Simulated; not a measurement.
# Na2H6NdO6, r2SCAN: a self-consistent calculation at fixed positions

Program: an electronic-structure code (development build), plane waves with its own PAW datasets. The cell is a known structure type with other elements put in, then strained and with its atoms displaced. It was generated, and needn't be a real material.

## Input

Lengths are in Å, energies in eV and positions fractional. Keys for the starting density, mixing and convergence are left out.

```yaml
crystal:
  lattice:
    - [3.016292, 1.752665, 4.826097]
    - [-3.036635, 1.727537, 4.848019]
    - [-0.031933, -3.568433, 4.869105]
  atoms:
    - { symbol: Na, position: [0.329056, 0.353095, 0.311256] }
    - { symbol: Na, position: [0.660377, 0.679386, 0.666873] }
    - { symbol: H, position: [0.415324, 0.168857, 0.873668] }
    - { symbol: H, position: [0.860078, 0.406885, 0.178083] }
    - { symbol: H, position: [0.176324, 0.872262, 0.399151] }
    - { symbol: H, position: [0.59612, 0.83353, 0.139369] }
    - { symbol: H, position: [0.140739, 0.594883, 0.827697] }
    - { symbol: H, position: [0.815816, 0.158002, 0.590486] }
    - { symbol: Nd, position: [0.005794, 0.987084, 0.999204] }
    - { symbol: O, position: [0.382772, 0.073777, 0.787263] }
    - { symbol: O, position: [0.793114, 0.354221, 0.085069] }
    - { symbol: O, position: [0.07008, 0.801383, 0.374409] }
    - { symbol: O, position: [0.627698, 0.91659, 0.21425] }
    - { symbol: O, position: [0.207997, 0.643937, 0.912997] }
    - { symbol: O, position: [0.914294, 0.215731, 0.630788] }
kpoints:
  mp_grid: { grid: [4, 4, 4], shift: [0.5, 0.0, 0.5] }
magnetization:
  spin_polarized: false
scf:
  occupations: { method: fermi_dirac }
  lower_state_search: standard
hamiltonian:
  pseudopotentials: { kind: paw }
  xc: r2scan
basis:
  ecutwfc: 500
```

## Result

- Free energy: -13834.8905 eV per cell, -922.3260 eV per atom (its zero depends on the PAW datasets)
- Energy extrapolated to zero smearing: -13834.8614 eV per cell
- Valence electrons: 74
- k-points at the start of the run: 32
- Spin: not polarised

Electrons near each atom are the smooth valence density's integral over a sphere (radii in Å: Na 1.40, H 0.66, Nd 1.40, O 0.95). The spheres may overlap, only waves up to 11 Å⁻¹ are summed, and the values aren't ionic charges.

| Atom | Electrons |
|---|---|
| Na 1 | 8.30 |
| Na 2 | 8.33 |
| H 3 | 0.84 |
| H 4 | 0.88 |
| H 5 | 0.95 |
| H 6 | 1.14 |
| H 7 | 1.00 |
| H 8 | 1.05 |
| Nd 9 | 12.21 |
| O 10 | 5.79 |
| O 11 | 5.82 |
| O 12 | 5.85 |
| O 13 | 5.92 |
| O 14 | 5.93 |
| O 15 | 5.88 |

Long-wave Fourier components of the smooth valence density, as its integral over the cell times exp(-iG·r), in electrons:

| h k l | d, Å | Re | Im |
|---|---|---|---|
| 0 0 1 | 5.006 | 8.05 | -0.34 |
| 1 0 0 | 4.941 | 7.25 | 0.22 |
| 0 1 0 | 4.930 | 8.35 | 1.62 |
| 1 1 1 | 4.847 | 23.7 | 0.64 |
| 0 1 1 | 4.296 | 3.69 | 0.71 |
| 1 1 0 | 4.263 | 5.49 | 0.84 |
| 1 0 1 | 4.250 | 3.82 | -1.72 |
| 1 0 -1 | 3.066 | 6.11 | -0.72 |
| 0 1 -1 | 3.044 | 7.03 | -1.39 |
| 1 -1 0 | 3.026 | 5.24 | 1.06 |
| 1 1 2 | 3.017 | -1.13 | 0.17 |
| 1 2 1 | 2.987 | -3.33 | 0.76 |
| 2 1 1 | 2.977 | -1.80 | 0.01 |
| 0 1 2 | 2.608 | -2.74 | 1.31 |

This state isn't known to be the ground state.
